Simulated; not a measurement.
# ScS2Cu, a composed functional: a self-consistent calculation at fixed positions

Program: an electronic-structure code (development build), plane waves with its own PAW datasets. The cell is a known structure type with other elements put in, at an estimated volume. It was generated, and needn't be a real material.

## Input

Lengths are in Å, energies in eV and positions fractional. Keys for the starting density, mixing and convergence are left out.

```yaml
crystal:
  lattice:
    - [1.87754029, 3.2519893, 0.0]
    - [-1.87754029, 3.2519893, 0.0]
    - [-1.87754029, 1.08399239, 6.65220789]
  atoms:
    - { symbol: Sc, position: [0.5, 0.0, 0.5] }
    - { symbol: S, position: [0.1052, 0.7896, 0.3156] }
    - { symbol: S, position: [0.8948, 0.2104, 0.6844] }
    - { symbol: Cu, position: [0.0, 0.0, 0.0], spin: 1.0 }
kpoints:
  mp_grid: { grid: [3, 4, 2], shift: [0, 0, 0] }
magnetization:
  spin_polarized: true
scf:
  occupations: { method: cold, width: 0.0122 }
hamiltonian:
  pseudopotentials: { kind: paw }
  xc: { exchange: pbesol, correlation: pbesol, exx: { coeff: 0.201 } }
basis:
  ecutwfc: 420
```

## Result

The hybrid ran on the mesh above. Its free energy and density were then corrected to a 6×6×3 mesh, by adding the change that a PBEsol run showed between the two meshes.

- Free energy: -10497.8934 eV per cell, -2624.4733 eV per atom (its zero depends on the PAW datasets)
- Valence electrons: 42
- Spin: collinear, with every site's spin moment under 0.01 μB

Electrons near each atom are the smooth valence density's integral over a sphere (radii in Å: Sc 1.40, S 1.32, Cu 1.40). The spheres may overlap, only waves up to 11 Å⁻¹ are summed, and the values aren't ionic charges.

| Atom | Electrons |
|---|---|
| Sc 1 | 9.75 |
| S 2 | 5.64 |
| S 3 | 5.64 |
| Cu 4 | 18.74 |

Long-wave Fourier components of the smooth valence density, as the integral over the cell of the density times exp(-iG·r), in electrons:

| h k l | d, Å | Re | Im |
|---|---|---|---|
| 0 0 1 | 6.652 | 4.25 | 0.00 |
| 0 0 2 | 3.326 | 17.7 | 0.00 |
| 0 1 1 | 3.210 | 13.1 | 0.00 |
| 1 0 0 | 3.210 | 13.1 | 0.00 |
| 1 1 0 | 3.210 | 13.1 | 0.00 |
| 0 1 0 | 3.092 | 22.5 | 0.00 |
| 1 0 -1 | 3.092 | 22.5 | 0.00 |
| 1 1 1 | 3.092 | 22.5 | 0.00 |
| 0 1 2 | 2.724 | 15.8 | 0.00 |
| 1 0 1 | 2.724 | 15.8 | 0.00 |
| 1 1 -1 | 2.724 | 15.8 | 0.00 |
| 0 1 -1 | 2.521 | 4.38 | 0.00 |
| 1 0 -2 | 2.521 | 4.38 | 0.00 |
| 1 1 2 | 2.521 | 4.37 | 0.00 |

This state isn't known to be the ground state.
